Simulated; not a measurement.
# Pd3S8P2Se, a composed functional: a self-consistent calculation at fixed positions

Program: an electronic-structure code (development build), plane waves with its own PAW datasets. The cell is a crystal's, with a point defect. It was generated, and needn't be a real material.

## Input

Lengths are in Å, energies in eV and positions fractional. Keys for the starting density, mixing and convergence are left out.

```yaml
crystal:
  lattice:
    - [7.098029, 0.059514, -0.15047]
    - [-3.497474, 5.951605, 0.026478]
    - [-0.159341, -0.059619, 7.458362]
  atoms:
    - { symbol: Pd, position: [0.504607, 0.99567, 0.998158] }
    - { symbol: Pd, position: [0.009291, 0.493249, 0.994541] }
    - { symbol: Pd, position: [0.504245, 0.497428, 0.001492] }
    - { symbol: S, position: [0.178351, 0.819142, 0.17881] }
    - { symbol: S, position: [0.183073, 0.345002, 0.181149] }
    - { symbol: S, position: [0.666895, 0.828688, 0.18085] }
    - { symbol: S, position: [0.83242, 0.165486, 0.823528] }
    - { symbol: S, position: [0.345233, 0.168729, 0.815379] }
    - { symbol: S, position: [0.824596, 0.654965, 0.823012] }
    - { symbol: P, position: [0.329539, 0.657364, 0.30304] }
    - { symbol: P, position: [0.65848, 0.319908, 0.698479] }
    - { symbol: S, position: [0.329547, 0.657536, 0.596149] }
    - { symbol: S, position: [0.657323, 0.322918, 0.427078] }
    - { symbol: Se, position: [0.933159, 0.872277, 0.463663] }
kpoints:
  mp_grid: { grid: [3, 3, 3], shift: [0.0, 0.5, 0.0] }
magnetization:
  spin_polarized: false
scf:
  occupations: { method: fermi_dirac }
  lower_state_search: "off"
hamiltonian:
  pseudopotentials: { kind: paw }
  xc:
    exchange: { pbe: { weight: 1.0, kappa: 0.916, mu: 0.1684 } }
    correlation: pbesol
basis:
  ecutwfc: 420
```

## Result

- Free energy: -34939.3830 eV per cell, -2495.6702 eV per atom (its zero depends on the PAW datasets)
- Energy extrapolated to zero smearing: -34939.2524 eV per cell
- Valence electrons: 128
- k-points at the start of the run: 14
- Spin: not polarised

Electrons near each atom are the smooth valence density's integral over a sphere (radii in Å: Pd 1.40, S 1.32, P 1.39, Se 1.40). The spheres may overlap, only waves up to 11 Å⁻¹ are summed, and the values aren't ionic charges.

| Atom | Electrons |
|---|---|
| Pd 1 | 17.34 |
| Pd 2 | 17.45 |
| Pd 3 | 17.35 |
| S 4 | 5.43 |
| S 5 | 5.45 |
| S 6 | 5.31 |
| S 7 | 5.38 |
| S 8 | 5.38 |
| S 9 | 5.32 |
| P 10 | 5.07 |
| P 11 | 5.17 |
| S 12 | 5.13 |
| S 13 | 5.30 |
| Se 14 | 14.59 |

Long-wave Fourier components of the smooth valence density, as its integral over the cell times exp(-iG·r), in electrons:

| h k l | d, Å | Re | Im |
|---|---|---|---|
| 0 0 1 | 7.453 | 36.7 | -2.07 |
| 1 0 0 | 6.145 | -8.43 | 5.39 |
| 1 -1 0 | 6.057 | -7.13 | -3.16 |
| 0 1 0 | 5.980 | -10.9 | 9.41 |
| 1 0 -1 | 4.849 | -13.4 | -2.67 |
| 1 -1 -1 | 4.767 | -28.2 | 10.7 |
| 0 1 -1 | 4.700 | -28.7 | -7.05 |
| 1 0 1 | 4.641 | -27.5 | -7.71 |
| 1 -1 1 | 4.637 | -13.9 | 2.83 |
| 0 1 1 | 4.629 | -7.40 | -11.0 |
| 0 0 2 | 3.726 | 37.9 | 5.91 |
| 2 -1 0 | 3.546 | 3.50 | 3.47 |
| 1 1 0 | 3.500 | -4.54 | 12.7 |
| 1 -2 0 | 3.451 | -4.22 | -11.2 |

This state isn't known to be the ground state.
